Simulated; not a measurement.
# Pt2P2Se2, a composed functional: a self-consistent calculation at fixed positions

Program: an electronic-structure code (development build), plane waves with its own PAW datasets. The cell is a known structure type with other elements put in, then strained and with its atoms displaced. It was generated, and needn't be a real material.

## Input

Lengths are in Å, energies in eV and positions fractional. Keys for the starting density, mixing and convergence are left out.

```yaml
crystal:
  lattice:
    - [-0.010721, 0.035842, 4.675863]
    - [3.324867, 0.014677, -0.007699]
    - [1.69393, 6.115048, -2.295947]
  atoms:
    - { symbol: Pt, position: [0.614316, 0.875766, 0.244584] }
    - { symbol: Pt, position: [0.382117, 0.110636, 0.767524] }
    - { symbol: P, position: [0.21406, 0.499699, 0.998777] }
    - { symbol: P, position: [0.789294, 0.51037, 0.998197] }
    - { symbol: Se, position: [0.222834, 0.766911, 0.421561] }
    - { symbol: Se, position: [0.795996, 0.216479, 0.581902] }
kpoints:
  mp_grid: { grid: [4, 6, 3], shift: [0.0, 0.0, 0.0] }
magnetization:
  spin_polarized: false
scf:
  occupations: { method: tetrahedron }
  lower_state_search: "off"
hamiltonian:
  pseudopotentials: { kind: paw }
  xc:
    exchange: { pbe: { weight: 1.0, kappa: 0.505, mu: 0.1272 } }
    correlation: lyp
basis:
  ecutwfc: 420
```

## Result

- Free energy: -37017.2856 eV per cell, -6169.5476 eV per atom (its zero depends on the PAW datasets)
- Valence electrons: 78
- k-points at the start of the run: 38
- Spin: not polarised

Electrons near each atom are the smooth valence density's integral over a sphere (radii in Å: Pt 1.40, P 1.39, Se 1.40). The spheres may overlap, only waves up to 11 Å⁻¹ are summed, and the values aren't ionic charges.

| Atom | Electrons |
|---|---|
| Pt 1 | 17.15 |
| Pt 2 | 17.17 |
| P 3 | 5.03 |
| P 4 | 4.99 |
| Se 5 | 15.10 |
| Se 6 | 15.08 |

Long-wave Fourier components of the smooth valence density, as its integral over the cell times exp(-iG·r), in electrons:

| h k l | d, Å | Re | Im |
|---|---|---|---|
| 0 0 1 | 6.125 | -15.1 | 0.25 |
| 1 0 0 | 4.390 | -13.5 | -0.60 |
| 1 0 -1 | 4.346 | -11.5 | -1.34 |
| 0 1 1 | 3.216 | 20.2 | 0.48 |
| 0 1 0 | 3.202 | 16.5 | 1.04 |
| 1 0 1 | 3.099 | -0.26 | 0.68 |
| 0 0 2 | 3.062 | -6.47 | 1.49 |
| 1 0 -2 | 3.053 | -0.39 | 1.78 |
| 1 -1 -1 | 2.716 | -0.21 | -2.16 |
| 1 1 0 | 2.704 | -0.12 | -1.19 |
| 0 1 2 | 2.589 | -28.8 | -0.01 |
| 0 1 -1 | 2.567 | -25.6 | -1.59 |
| 1 1 1 | 2.488 | -17.9 | 0.28 |
| 1 -1 0 | 2.484 | -19.7 | 1.98 |

This state isn't known to be the ground state.
